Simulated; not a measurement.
# Zr4P8, a composed functional: a self-consistent calculation at fixed positions

Program: an electronic-structure code (development build), plane waves with its own PAW datasets. The cell is a slab in vacuum. It was generated, and needn't be a real material.

## Input

Lengths are in Å, energies in eV and positions fractional. Keys for the starting density, mixing and convergence are left out.

```yaml
crystal:
  lattice:
    - [8.536288, 0.0, 0.0]
    - [0.097178, -3.387967, 0.0]
    - [0.0, 0.0, 15.044403]
  atoms:
    - { symbol: Zr, position: [0.157985, 0.278062, 0.186844] }
    - { symbol: Zr, position: [0.660463, 0.78766, 0.164121] }
    - { symbol: Zr, position: [0.32352, 0.242086, 0.401702] }
    - { symbol: Zr, position: [0.835399, 0.734338, 0.368629] }
    - { symbol: P, position: [0.619686, 0.26585, 0.02863] }
    - { symbol: P, position: [0.1279, 0.793954, 0.318736] }
    - { symbol: P, position: [0.831276, 0.268563, 0.236684] }
    - { symbol: P, position: [0.374747, 0.77208, 0.105903] }
    - { symbol: P, position: [0.037353, 0.269464, 0.024615] }
    - { symbol: P, position: [0.508258, 0.760438, 0.316156] }
    - { symbol: P, position: [0.450595, 0.27029, 0.231001] }
    - { symbol: P, position: [0.961679, 0.769407, 0.115344] }
kpoints:
  mp_grid: { grid: [2, 5, 1], shift: [0.0, 0.5, 0.0] }
magnetization:
  spin_polarized: false
scf:
  occupations: { method: fermi_dirac }
  lower_state_search: "off"
hamiltonian:
  pseudopotentials: { kind: paw }
  xc: { exchange: { slater: 0.65, pbe: 0.35 }, correlation: pbe }
basis:
  ecutwfc: 420
```

## Result

- Free energy: -22156.9632 eV per cell, -1846.4136 eV per atom (its zero depends on the PAW datasets)
- Energy extrapolated to zero smearing: -22156.7977 eV per cell
- Valence electrons: 88
- k-points at the start of the run: 6
- Spin: not polarised

Electrons near each atom are the smooth valence density's integral over a sphere (radii in Å: Zr 1.40, P 1.39). The spheres may overlap, only waves up to 11 Å⁻¹ are summed, and the values aren't ionic charges.

| Atom | Electrons |
|---|---|
| Zr 1 | 10.33 |
| Zr 2 | 10.52 |
| Zr 3 | 10.04 |
| Zr 4 | 9.99 |
| P 5 | 4.09 |
| P 6 | 4.68 |
| P 7 | 4.83 |
| P 8 | 4.37 |
| P 9 | 4.46 |
| P 10 | 5.03 |
| P 11 | 5.13 |
| P 12 | 4.85 |

Long-wave Fourier components of the smooth valence density, as its integral over the cell times exp(-iG·r), in electrons:

| h k l | d, Å | Re | Im |
|---|---|---|---|
| 0 0 1 | 15.044 | 7.15 | -61.9 |
| 1 0 0 | 8.533 | -0.33 | -0.78 |
| 0 0 2 | 7.522 | -14.4 | -2.73 |
| 1 0 1 | 7.422 | 1.09 | 4.75 |
| 1 0 -1 | 7.422 | 1.69 | 3.91 |
| 1 0 2 | 5.643 | 2.59 | -0.95 |
| 1 0 -2 | 5.643 | -2.48 | -1.30 |
| 0 0 3 | 5.015 | -0.29 | -11.8 |
| 1 0 3 | 4.323 | 0.56 | 2.74 |
| 1 0 -3 | 4.323 | 4.02 | 1.55 |
| 2 0 0 | 4.266 | -6.45 | -0.50 |
| 2 0 1 | 4.104 | 5.81 | -9.14 |
| 2 0 -1 | 4.104 | 7.98 | -21.4 |
| 0 0 4 | 3.761 | -14.5 | 8.73 |

This state isn't known to be the ground state.
